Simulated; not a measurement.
# Cu4Bi4S8, r2SCAN: a self-consistent calculation at fixed positions

Program: an electronic-structure code (development build), plane waves with its own PAW datasets. The cell matches entry 9009502 of the Crystallography Open Database, at 1.045 times its volume per atom.

## Input

Lengths are in Å, energies in eV and positions fractional. Keys for the starting density, mixing and convergence are left out.

```yaml
crystal:
  lattice:
    - [6.2324597, 0.0, 0.0]
    - [0.0, 3.977274, 0.0]
    - [0.0, 0.0, 14.73959011]
  atoms:
    - { symbol: Cu, position: [0.746, 0.75, 0.1721] }
    - { symbol: Cu, position: [0.754, 0.25, 0.6721] }
    - { symbol: Cu, position: [0.246, 0.75, 0.3279] }
    - { symbol: Cu, position: [0.254, 0.25, 0.8279] }
    - { symbol: Bi, position: [0.2318, 0.25, 0.0638] }
    - { symbol: Bi, position: [0.2682, 0.75, 0.5638] }
    - { symbol: Bi, position: [0.7318, 0.25, 0.4362] }
    - { symbol: Bi, position: [0.7682, 0.75, 0.9362] }
    - { symbol: S, position: [0.647, 0.25, 0.102] }
    - { symbol: S, position: [0.853, 0.75, 0.602] }
    - { symbol: S, position: [0.147, 0.25, 0.398] }
    - { symbol: S, position: [0.353, 0.75, 0.898] }
    - { symbol: S, position: [0.129, 0.75, 0.182] }
    - { symbol: S, position: [0.371, 0.25, 0.682] }
    - { symbol: S, position: [0.629, 0.75, 0.318] }
    - { symbol: S, position: [0.871, 0.25, 0.818] }
kpoints:
  mp_grid: { grid: [3, 5, 2], shift: [0.5, 0.0, 0.5] }
magnetization:
  spin_polarized: false
scf:
  occupations: { method: fermi_dirac, width: 0.0555 }
  lower_state_search: "off"
hamiltonian:
  pseudopotentials: { kind: paw }
  xc: r2scan
basis:
  ecutwfc: 500
```

## Result

- Free energy: -83421.1625 eV per cell, -5213.8227 eV per atom (its zero depends on the PAW datasets)
- Energy extrapolated to zero smearing: -83421.1621 eV per cell
- Valence electrons: 184
- k-points at the start of the run: 6
- Spin: not polarised

Electrons near each atom are the smooth valence density's integral over a sphere (radii in Å: Cu 1.40, Bi 1.40, S 1.32). The spheres may overlap, only waves up to 11 Å⁻¹ are summed, and the values aren't ionic charges.

| Atom | Electrons |
|---|---|
| Cu 1 | 18.67 |
| Cu 2 | 18.67 |
| Cu 3 | 18.67 |
| Cu 4 | 18.67 |
| Bi 5 | 12.64 |
| Bi 6 | 12.64 |
| Bi 7 | 12.64 |
| Bi 8 | 12.64 |
| S 9 | 5.34 |
| S 10 | 5.34 |
| S 11 | 5.34 |
| S 12 | 5.34 |
| S 13 | 5.34 |
| S 14 | 5.34 |
| S 15 | 5.34 |
| S 16 | 5.34 |

Long-wave Fourier components of the smooth valence density, as its integral over the cell times exp(-iG·r), in electrons:

| h k l | d, Å | Re | Im |
|---|---|---|---|
| 0 0 2 | 7.370 | -11.7 | 0.00 |
| 1 0 1 | 5.740 | 0.36 | 0.00 |
| 1 0 -1 | 5.740 | 0.36 | 0.00 |
| 1 0 2 | 4.759 | 28.2 | 0.00 |
| 1 0 -2 | 4.759 | -28.2 | 0.00 |
| 1 0 3 | 3.858 | -3.38 | 0.00 |
| 1 0 -3 | 3.858 | -3.38 | 0.00 |
| 0 1 1 | 3.840 | 45.8 | 0.00 |
| 0 1 -1 | 3.840 | -45.8 | 0.00 |
| 0 0 4 | 3.685 | -38.6 | 0.00 |
| 1 1 1 | 3.269 | -48.3 | 0.00 |
| 1 1 -1 | 3.269 | -48.3 | 0.00 |
| 1 -1 1 | 3.269 | 48.3 | 0.00 |
| 1 -1 -1 | 3.269 | 48.3 | 0.00 |

This state isn't known to be the ground state.
